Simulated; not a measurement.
# Ce2Cs2Cd2Se6, r2SCAN: a self-consistent calculation at fixed positions

Program: an electronic-structure code (development build), plane waves with its own PAW datasets. The cell is a known structure type with other elements put in, then strained and with its atoms displaced. It was generated, and needn't be a real material.

## Input

Lengths are in Å, energies in eV and positions fractional. Keys for the starting density, mixing and convergence are left out.

```yaml
crystal:
  lattice:
    - [4.201289, -0.156359, 0.010093]
    - [2.383291, -8.043978, -0.197185]
    - [-0.026296, -0.291474, -11.741289]
  atoms:
    - { symbol: Ce, position: [0.006611, 0.998525, 0.00473] }
    - { symbol: Ce, position: [0.998973, 0.999367, 0.508731] }
    - { symbol: Cs, position: [0.737484, 0.497984, 0.749508] }
    - { symbol: Cs, position: [0.264009, 0.486629, 0.255149] }
    - { symbol: Cd, position: [0.452613, 0.089851, 0.752652] }
    - { symbol: Cd, position: [0.541099, 0.931761, 0.243485] }
    - { symbol: Se, position: [0.056473, 0.878697, 0.750054] }
    - { symbol: Se, position: [0.949595, 0.126691, 0.252598] }
    - { symbol: Se, position: [0.359997, 0.241412, 0.955094] }
    - { symbol: Se, position: [0.602602, 0.762829, 0.447932] }
    - { symbol: Se, position: [0.632218, 0.746843, 0.039758] }
    - { symbol: Se, position: [0.355573, 0.257159, 0.549374] }
kpoints:
  mp_grid: { grid: [5, 3, 2], shift: [0.5, 0.0, 0.5] }
magnetization:
  spin_polarized: false
scf:
  occupations: { method: fermi_dirac }
  lower_state_search: standard
hamiltonian:
  pseudopotentials: { kind: paw }
  xc: r2scan
basis:
  ecutwfc: 500
```

## Result

- Free energy: -73974.0594 eV per cell, -6164.5050 eV per atom (its zero depends on the PAW datasets)
- Energy extrapolated to zero smearing: -73973.7925 eV per cell
- Valence electrons: 178
- k-points at the start of the run: 15
- Spin: not polarised

Electrons near each atom are the smooth valence density's integral over a sphere (radii in Å: Ce 1.40, Cs 1.40, Cd 1.40, Se 1.40). The spheres may overlap, only waves up to 11 Å⁻¹ are summed, and the values aren't ionic charges.

| Atom | Electrons |
|---|---|
| Ce 1 | 9.29 |
| Ce 2 | 9.27 |
| Cs 3 | 6.68 |
| Cs 4 | 6.68 |
| Cd 5 | 18.75 |
| Cd 6 | 18.75 |
| Se 7 | 15.12 |
| Se 8 | 15.14 |
| Se 9 | 15.10 |
| Se 10 | 15.10 |
| Se 11 | 15.05 |
| Se 12 | 15.07 |

Long-wave Fourier components of the smooth valence density, as its integral over the cell times exp(-iG·r), in electrons:

| h k l | d, Å | Re | Im |
|---|---|---|---|
| 0 0 1 | 11.730 | 1.05 | 0.53 |
| 0 1 0 | 7.942 | 60.7 | -3.17 |
| 0 1 1 | 6.736 | 14.1 | -0.23 |
| 0 1 -1 | 6.428 | -12.0 | 1.53 |
| 0 0 2 | 5.865 | -11.0 | -0.34 |
| 0 1 2 | 4.836 | -22.5 | 2.61 |
| 0 1 -2 | 4.608 | -20.4 | 3.63 |
| 1 1 0 | 4.129 | -31.7 | -2.00 |
| 1 0 0 | 3.983 | -28.4 | -4.09 |
| 0 2 0 | 3.971 | -11.1 | 0.06 |
| 0 0 3 | 3.910 | 1.55 | 0.84 |
| 1 1 1 | 3.902 | -21.0 | 0.02 |
| 1 1 -1 | 3.888 | 15.7 | -0.88 |
| 0 2 1 | 3.820 | 1.49 | -6.88 |

This state isn't known to be the ground state.
